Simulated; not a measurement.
# Si2Ir2Y, r2SCAN: a self-consistent calculation at fixed positions

Program: an electronic-structure code (development build), plane waves with its own PAW datasets. The cell is a known structure type with other elements put in, then strained and with its atoms displaced. It was generated, and needn't be a real material.

## Input

Lengths are in Å, energies in eV and positions fractional. Keys for the starting density, mixing and convergence are left out.

```yaml
crystal:
  lattice:
    - [-0.010361, 4.216376, 0.004525]
    - [4.171248, -0.010361, -0.00018]
    - [2.080649, 2.097821, -4.803072]
  atoms:
    - { symbol: Si, position: [0.373986, 0.343943, 0.27943] }
    - { symbol: Si, position: [0.60406, 0.611563, 0.776364] }
    - { symbol: Ir, position: [0.732376, 0.205647, 0.480156] }
    - { symbol: Ir, position: [0.277147, 0.749607, 0.499036] }
    - { symbol: "Y", position: [0.994934, 0.004131, 0.002131] }
kpoints:
  mp_grid: { grid: [5, 5, 4], shift: [0.0, 0.0, 0.5] }
magnetization:
  spin_polarized: false
scf:
  occupations: { method: fermi_dirac }
  lower_state_search: "off"
hamiltonian:
  pseudopotentials: { kind: paw }
  xc: r2scan
basis:
  ecutwfc: 500
```

## Result

- Free energy: -29039.8751 eV per cell, -5807.9750 eV per atom (its zero depends on the PAW datasets)
- Energy extrapolated to zero smearing: -29039.8359 eV per cell
- Valence electrons: 53
- k-points at the start of the run: 50
- Spin: not polarised

Electrons near each atom are the smooth valence density's integral over a sphere (radii in Å: Si 1.40, Ir 1.40, Y 1.40). The spheres may overlap, only waves up to 11 Å⁻¹ are summed, and the values aren't ionic charges.

| Atom | Electrons |
|---|---|
| Si 1 | 4.42 |
| Si 2 | 3.82 |
| Ir 3 | 16.39 |
| Ir 4 | 16.33 |
| Y 5 | 8.83 |

Long-wave Fourier components of the smooth valence density, as its integral over the cell times exp(-iG·r), in electrons:

| h k l | d, Å | Re | Im |
|---|---|---|---|
| 0 0 1 | 4.805 | -19.4 | -1.92 |
| 1 0 0 | 3.864 | 0.43 | 0.13 |
| 1 0 1 | 3.858 | 9.18 | 0.57 |
| 0 1 1 | 3.826 | -0.80 | -1.16 |
| 0 1 0 | 3.826 | 7.55 | -0.07 |
| 1 -1 0 | 2.973 | -12.4 | 3.53 |
| 1 1 1 | 2.958 | -11.2 | -3.28 |
| 1 0 -1 | 2.553 | 6.32 | 0.23 |
| 1 0 2 | 2.548 | 0.82 | -0.67 |
| 0 1 2 | 2.541 | 9.00 | 0.74 |
| 0 1 -1 | 2.541 | 3.73 | 0.12 |
| 1 -1 -1 | 2.530 | 20.2 | -3.50 |
| 1 -1 1 | 2.526 | 20.3 | -1.49 |
| 1 1 0 | 2.521 | 19.8 | 1.80 |

This state isn't known to be the ground state.
